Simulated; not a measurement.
# Fe2Br2O2, r2SCAN with spin-orbit coupling: a self-consistent calculation at fixed positions

Program: an electronic-structure code (development build), plane waves with its own PAW datasets. The cell is a known structure type with other elements put in, then strained and with its atoms displaced. It was generated, and needn't be a real material.

## Input

Lengths are in Å, energies in eV and positions fractional. Keys for the starting density, mixing and convergence are left out.

```yaml
crystal:
  lattice:
    - [3.820076, 0.052797, -0.038617]
    - [0.107705, 7.76936, -0.091451]
    - [-0.033983, -0.039449, 3.462315]
  atoms:
    - { symbol: Fe, position: [0.997082, 0.095321, 0.503117] }
    - { symbol: Fe, position: [0.502597, 0.902288, 0.002836] }
    - { symbol: Br, position: [0.998357, 0.307247, 0.987776] }
    - { symbol: Br, position: [0.496033, 0.689946, 0.501421] }
    - { symbol: O, position: [0.001159, 0.915942, 0.005774] }
    - { symbol: O, position: [0.489827, 0.081643, 0.494504] }
kpoints:
  mp_grid: { grid: [5, 3, 5], shift: [0.5, 0.0, 0.5] }
magnetization:
  noncollinear: true
  spin_orbit: true
scf:
  occupations: { method: methfessel_paxton, width: 0.0354 }
hamiltonian:
  pseudopotentials: { kind: paw_fr }
  xc: r2scan
basis:
  ecutwfc: 500
```

## Result

- Free energy: -15683.4501 eV per cell, -2613.9083 eV per atom (its zero depends on the PAW datasets)
- Energy extrapolated to zero smearing: -15683.4498 eV per cell
- Valence electrons: 58
- k-points at the start of the run: 38
- Spin: spinor wavefunctions, with every site's spin moment under 0.01 μB

Electrons near each atom are the smooth valence density's integral over a sphere (radii in Å: Fe 1.40, Br 1.40, O 0.95). The spheres may overlap, only waves up to 11 Å⁻¹ are summed, and the values aren't ionic charges.

| Atom | Electrons |
|---|---|
| Fe 1 | 16.00 |
| Fe 2 | 15.98 |
| Br 3 | 6.15 |
| Br 4 | 6.14 |
| O 5 | 5.65 |
| O 6 | 5.65 |

Long-wave Fourier components of the smooth valence density, as its integral over the cell times exp(-iG·r), in electrons:

| h k l | d, Å | Re | Im |
|---|---|---|---|
| 0 1 0 | 7.766 | 30.2 | 0.22 |
| 0 2 0 | 3.883 | 7.74 | 0.10 |
| 1 0 0 | 3.818 | 0.01 | 0.03 |
| 1 1 0 | 3.464 | 0.13 | -15.6 |
| 1 -1 0 | 3.390 | 0.14 | 15.4 |
| 0 1 -1 | 3.188 | -0.54 | 12.3 |
| 0 1 1 | 3.135 | 0.38 | 11.6 |
| 1 2 0 | 2.760 | -0.10 | -9.96 |
| 1 -2 0 | 2.686 | 0.38 | 9.97 |
| 0 2 -1 | 2.613 | -0.72 | 29.6 |
| 1 0 -1 | 2.590 | -8.65 | -0.25 |
| 0 3 0 | 2.588 | -1.45 | -0.02 |
| 0 2 1 | 2.555 | -0.15 | 28.4 |
| 1 0 1 | 2.540 | -8.75 | 0.80 |

A later search on this cell and these settings reached a state 429 meV per atom lower, so the state above isn't the ground state.
